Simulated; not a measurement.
# H, PBE: a self-consistent calculation at fixed positions

Program: an electronic-structure code (development build), plane waves with its own PAW datasets. The system is an isolated atom, molecule or cluster in a periodic box.

## Input

Lengths are in Å, energies in eV and positions fractional. Keys for the starting density, mixing and convergence are left out.

```yaml
crystal:
  lattice:
    - [10.210142, 0.0, 0.0]
    - [0.0, 9.973558, 0.0]
    - [0.0, 0.0, 10.155752]
  atoms:
    - { symbol: H, position: [0.5, 0.5, 0.5], spin: 1.0 }
kpoints:
  mp_grid: { grid: [1, 1, 1], shift: [0.0, 0.0, 0.0] }
magnetization:
  spin_polarized: true
scf:
  occupations: { method: fermi_dirac, width: 0.0926 }
hamiltonian:
  pseudopotentials: { kind: paw }
  xc: pbe
basis:
  ecutwfc: 420
```

## Result

- Free energy: -13.6034 eV per cell, -13.6034 eV per atom (its zero depends on the PAW datasets)
- Energy extrapolated to zero smearing: -13.6034 eV per cell
- Valence electrons: 1
- k-points at the start of the run: 1
- Spin: collinear
- Total spin moment of the cell: about 1.0 μB

Electrons near each atom are the smooth valence density's integral over a sphere (radii in Å: H 0.66). The spheres may overlap, only waves up to 11 Å⁻¹ are summed, and the values aren't ionic charges. The spin moments are the program's own, from other spheres that don't overlap.

| Atom | Electrons | Spin moment, μB |
|---|---|---|
| H 1 | 0.45 | 1.00 |

Long-wave Fourier components of the smooth valence density, as its integral over the cell times exp(-iG·r), in electrons:

| h k l | d, Å | Re | Im |
|---|---|---|---|
| 1 0 0 | 10.210 | -0.95 | 0.00 |
| 0 0 1 | 10.156 | -0.94 | 0.00 |
| 0 1 0 | 9.974 | -0.94 | 0.00 |
| 1 0 1 | 7.200 | 0.89 | 0.00 |
| 1 0 -1 | 7.200 | 0.89 | 0.00 |
| 1 1 0 | 7.135 | 0.89 | 0.00 |
| 1 -1 0 | 7.135 | 0.89 | 0.00 |
| 0 1 1 | 7.116 | 0.89 | 0.00 |
| 0 1 -1 | 7.116 | 0.89 | 0.00 |
| 1 1 1 | 5.838 | -0.85 | 0.00 |
| 1 1 -1 | 5.838 | -0.85 | 0.00 |
| 1 -1 1 | 5.838 | -0.85 | 0.00 |
| 1 -1 -1 | 5.838 | -0.85 | 0.00 |
| 2 0 0 | 5.105 | 0.81 | 0.00 |

This state isn't known to be the ground state.
